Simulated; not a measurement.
# Tb3InN, PBE with spin-orbit coupling: a self-consistent calculation at fixed positions

Program: an electronic-structure code (development build), plane waves with its own PAW datasets. The cell matches entry 1533893 of the Crystallography Open Database, at 1.014 times its volume per atom.

## Input

Lengths are in Å, energies in eV and positions fractional. Keys for the starting density, mixing and convergence are left out.

```yaml
crystal:
  lattice:
    - [4.835752, 0.0, 0.0]
    - [0.0, 4.835752, 0.0]
    - [0.0, 0.0, 4.835752]
  atoms:
    - { symbol: Tb, position: [0.5, 0.5, 0.0], spin: 6, spin_axis: [1.0, 0.0, 0.0] }
    - { symbol: Tb, position: [0.0, 0.5, 0.5], spin: 6, spin_axis: [1.0, 0.0, 0.0] }
    - { symbol: Tb, position: [0.5, 0.0, 0.5], spin: 6, spin_axis: [1.0, 0.0, 0.0] }
    - { symbol: In, position: [0.0, 0.0, 0.0] }
    - { symbol: "N", position: [0.5, 0.5, 0.5] }
kpoints:
  mp_grid: { grid: [4, 4, 4], shift: [0.0, 0.0, 0.0] }
magnetization:
  noncollinear: true
  spin_orbit: true
scf:
  occupations: { method: fermi_dirac }
hamiltonian:
  pseudopotentials: { kind: paw_fr }
  xc: pbe
basis:
  ecutwfc: 420
```

## Result

- Free energy: -35853.1132 eV per cell, -7170.6226 eV per atom (its zero depends on the PAW datasets)
- Energy extrapolated to zero smearing: -35852.8596 eV per cell
- Valence electrons: 75
- k-points at the start of the run: 18
- Spin: spinor wavefunctions
- Total spin moment of the cell: about (17.6, 0.0, 0.0) μB

Electrons near each atom are the smooth valence density's integral over a sphere (radii in Å: Tb 1.40, In 1.40, N 1.02). The spheres may overlap, only waves up to 11 Å⁻¹ are summed, and the values aren't ionic charges. The spin moments are the program's own, under a smooth weight round each atom that overlaps its neighbours', so an atom can show some of a neighbour's spin and they needn't add up to the total.

| Atom | Electrons | Spin moment (x, y, z), μB |
|---|---|---|
| Tb 1 | 16.81 | 5.57, 0.00, 0.00 |
| Tb 2 | 16.81 | 5.57, 0.00, 0.00 |
| Tb 3 | 16.81 | 5.57, 0.00, 0.00 |
| In 4 | 11.53 | -0.01, 0.00, 0.00 |
| N 5 | 4.86 | 0.12, 0.00, 0.00 |

Long-wave Fourier components of the smooth valence density, as its integral over the cell times exp(-iG·r), in electrons:

| h k l | d, Å | Re | Im |
|---|---|---|---|
| 0 0 1 | 4.836 | -9.17 | 0.00 |
| 0 1 0 | 4.836 | -9.17 | 0.00 |
| 1 0 0 | 4.836 | -9.17 | 0.00 |
| 0 1 1 | 3.419 | -0.36 | 0.00 |
| 0 1 -1 | 3.419 | -0.36 | 0.00 |
| 1 0 1 | 3.419 | -0.36 | 0.00 |
| 1 0 -1 | 3.419 | -0.36 | 0.00 |
| 1 1 0 | 3.419 | -0.36 | 0.00 |
| 1 -1 0 | 3.419 | -0.36 | 0.00 |
| 1 1 1 | 2.792 | 36.3 | 0.00 |
| 1 1 -1 | 2.792 | 36.3 | 0.00 |
| 1 -1 1 | 2.792 | 36.3 | 0.00 |
| 1 -1 -1 | 2.792 | 36.3 | 0.00 |
| 0 0 2 | 2.418 | 37.4 | 0.00 |

A later search on this cell and these settings reached a state 2.0 meV per atom lower, so the state above isn't the ground state. An open f shell has many self-consistent states, and a run often ends in a higher one.
